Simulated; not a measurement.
# Y2F6Ag2Ba2, r2SCAN: a self-consistent calculation at fixed positions

Program: an electronic-structure code (development build), plane waves with its own PAW datasets. The cell is a known structure type with other elements put in, then strained and with its atoms displaced. It was generated, and needn't be a real material.

## Input

Lengths are in Å, energies in eV and positions fractional. Keys for the starting density, mixing and convergence are left out.

```yaml
crystal:
  lattice:
    - [3.727288, -0.010414, -0.011568]
    - [1.880878, -6.233108, -0.01923]
    - [0.029025, -0.020386, -9.334918]
  atoms:
    - { symbol: "Y", position: [0.057029, 0.964487, 0.003645] }
    - { symbol: "Y", position: [0.93616, 0.962323, 0.4939] }
    - { symbol: F, position: [0.652309, 0.71555, 0.961083] }
    - { symbol: F, position: [0.318383, 0.301837, 0.446276] }
    - { symbol: F, position: [0.431015, 0.240319, 0.06572] }
    - { symbol: F, position: [0.662219, 0.68752, 0.560274] }
    - { symbol: Ag, position: [0.53019, 0.911607, 0.78655] }
    - { symbol: Ag, position: [0.466023, 0.094845, 0.247373] }
    - { symbol: F, position: [0.023655, 0.847325, 0.243529] }
    - { symbol: F, position: [0.971284, 0.147368, 0.760611] }
    - { symbol: Ba, position: [0.263373, 0.504085, 0.754022] }
    - { symbol: Ba, position: [0.69413, 0.509103, 0.236648] }
kpoints:
  mp_grid: { grid: [5, 3, 2], shift: [0.5, 0.0, 0.0] }
magnetization:
  spin_polarized: false
scf:
  occupations: { method: fermi_dirac }
  lower_state_search: "off"
hamiltonian:
  pseudopotentials: { kind: paw }
  xc: r2scan
basis:
  ecutwfc: 500
```

## Result

- Free energy: -39721.3847 eV per cell, -3310.1154 eV per atom (its zero depends on the PAW datasets)
- Energy extrapolated to zero smearing: -39721.2794 eV per cell
- Valence electrons: 122
- k-points at the start of the run: 16
- Spin: not polarised

Electrons near each atom are the smooth valence density's integral over a sphere (radii in Å: Y 1.40, F 0.96, Ag 1.40, Ba 1.40). The spheres may overlap, only waves up to 11 Å⁻¹ are summed, and the values aren't ionic charges.

| Atom | Electrons |
|---|---|
| Y 1 | 8.94 |
| Y 2 | 8.76 |
| F 3 | 6.78 |
| F 4 | 6.69 |
| F 5 | 6.79 |
| F 6 | 6.71 |
| Ag 7 | 18.45 |
| Ag 8 | 18.54 |
| F 9 | 6.77 |
| F 10 | 6.73 |
| Ba 11 | 7.39 |
| Ba 12 | 7.39 |

Long-wave Fourier components of the smooth valence density, as its integral over the cell times exp(-iG·r), in electrons:

| h k l | d, Å | Re | Im |
|---|---|---|---|
| 0 0 1 | 9.335 | 6.14 | -1.87 |
| 0 1 0 | 6.228 | 33.5 | 3.88 |
| 0 1 1 | 5.191 | -8.95 | 1.06 |
| 0 1 -1 | 5.170 | 21.7 | 3.18 |
| 0 0 2 | 4.667 | -20.3 | 4.38 |
| 0 1 2 | 3.743 | -14.5 | 10.0 |
| 0 1 -2 | 3.727 | -9.82 | -1.29 |
| 1 1 0 | 3.576 | -19.7 | 3.60 |
| 1 0 0 | 3.565 | -20.8 | 1.74 |
| 1 1 1 | 3.348 | 15.5 | -4.62 |
| 1 0 1 | 3.336 | -10.4 | 1.22 |
| 1 1 -1 | 3.332 | -16.3 | -4.20 |
| 1 0 -1 | 3.325 | -0.36 | -2.78 |
| 0 2 0 | 3.114 | 5.27 | 0.30 |

This state isn't known to be the ground state.
